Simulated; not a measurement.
# BSi2Ni6, PBE: a self-consistent calculation at fixed positions

Program: an electronic-structure code (development build), plane waves with its own PAW datasets. The cell matches entry 1511270 of the Crystallography Open Database, at 1.020 times its volume per atom.

## Input

Lengths are in Å, energies in eV and positions fractional. Keys for the starting density, mixing and convergence are left out.

```yaml
crystal:
  lattice:
    - [6.145935, 0.0, 0.0]
    - [-3.072968, 5.322541, 0.0]
    - [0.0, 0.0, 2.914411]
  atoms:
    - { symbol: B, position: [0.0, 0.0, 0.5] }
    - { symbol: Si, position: [0.3333, 0.6667, 0.0] }
    - { symbol: Si, position: [0.6667, 0.3333, 0.0] }
    - { symbol: Ni, position: [0.608, 0.0, 0.5] }
    - { symbol: Ni, position: [0.392, 0.392, 0.5] }
    - { symbol: Ni, position: [0.0, 0.608, 0.5] }
    - { symbol: Ni, position: [0.247, 0.0, 0.0] }
    - { symbol: Ni, position: [0.753, 0.753, 0.0] }
    - { symbol: Ni, position: [0.0, 0.247, 0.0] }
kpoints:
  mp_grid: { grid: [4, 4, 6], shift: [0.0, 0.0, 0.0] }
magnetization:
  spin_polarized: false
scf:
  occupations: { method: fermi_dirac }
  lower_state_search: "off"
hamiltonian:
  pseudopotentials: { kind: paw }
  xc: pbe
basis:
  ecutwfc: 420
```

## Result

- Free energy: -36470.1537 eV per cell, -4052.2393 eV per atom (its zero depends on the PAW datasets)
- Energy extrapolated to zero smearing: -36470.0786 eV per cell
- Valence electrons: 119
- k-points at the start of the run: 28
- Spin: not polarised

Electrons near each atom are the smooth valence density's integral over a sphere (radii in Å: B 1.15, Si 1.40, Ni 1.38). The spheres may overlap, only waves up to 11 Å⁻¹ are summed, and the values aren't ionic charges.

| Atom | Electrons |
|---|---|
| B 1 | 2.96 |
| Si 2 | 3.92 |
| Si 3 | 3.92 |
| Ni 4 | 18.04 |
| Ni 5 | 18.03 |
| Ni 6 | 18.04 |
| Ni 7 | 18.16 |
| Ni 8 | 18.16 |
| Ni 9 | 18.16 |

Long-wave Fourier components of the smooth valence density, as its integral over the cell times exp(-iG·r), in electrons:

| h k l | d, Å | Re | Im |
|---|---|---|---|
| 1 0 0 | 5.322 | 7.50 | 0.00 |
| 0 1 0 | 5.322 | 7.50 | 0.00 |
| 1 -1 0 | 5.322 | 7.50 | 0.00 |
| 1 1 0 | 3.073 | -28.1 | 3.72 |
| 1 -2 0 | 3.073 | -28.1 | 3.71 |
| 2 -1 0 | 3.073 | -28.1 | -3.71 |
| 0 0 1 | 2.914 | 0.65 | 0.00 |
| 2 0 0 | 2.661 | 5.85 | 0.00 |
| 0 2 0 | 2.661 | 5.85 | 0.00 |
| 2 -2 0 | 2.661 | 5.85 | 0.00 |
| 0 1 1 | 2.556 | 18.3 | 0.00 |
| 0 1 -1 | 2.556 | 18.3 | 0.00 |
| 1 0 1 | 2.556 | 18.3 | 0.00 |
| 1 0 -1 | 2.556 | 18.3 | 0.00 |

This state isn't known to be the ground state.
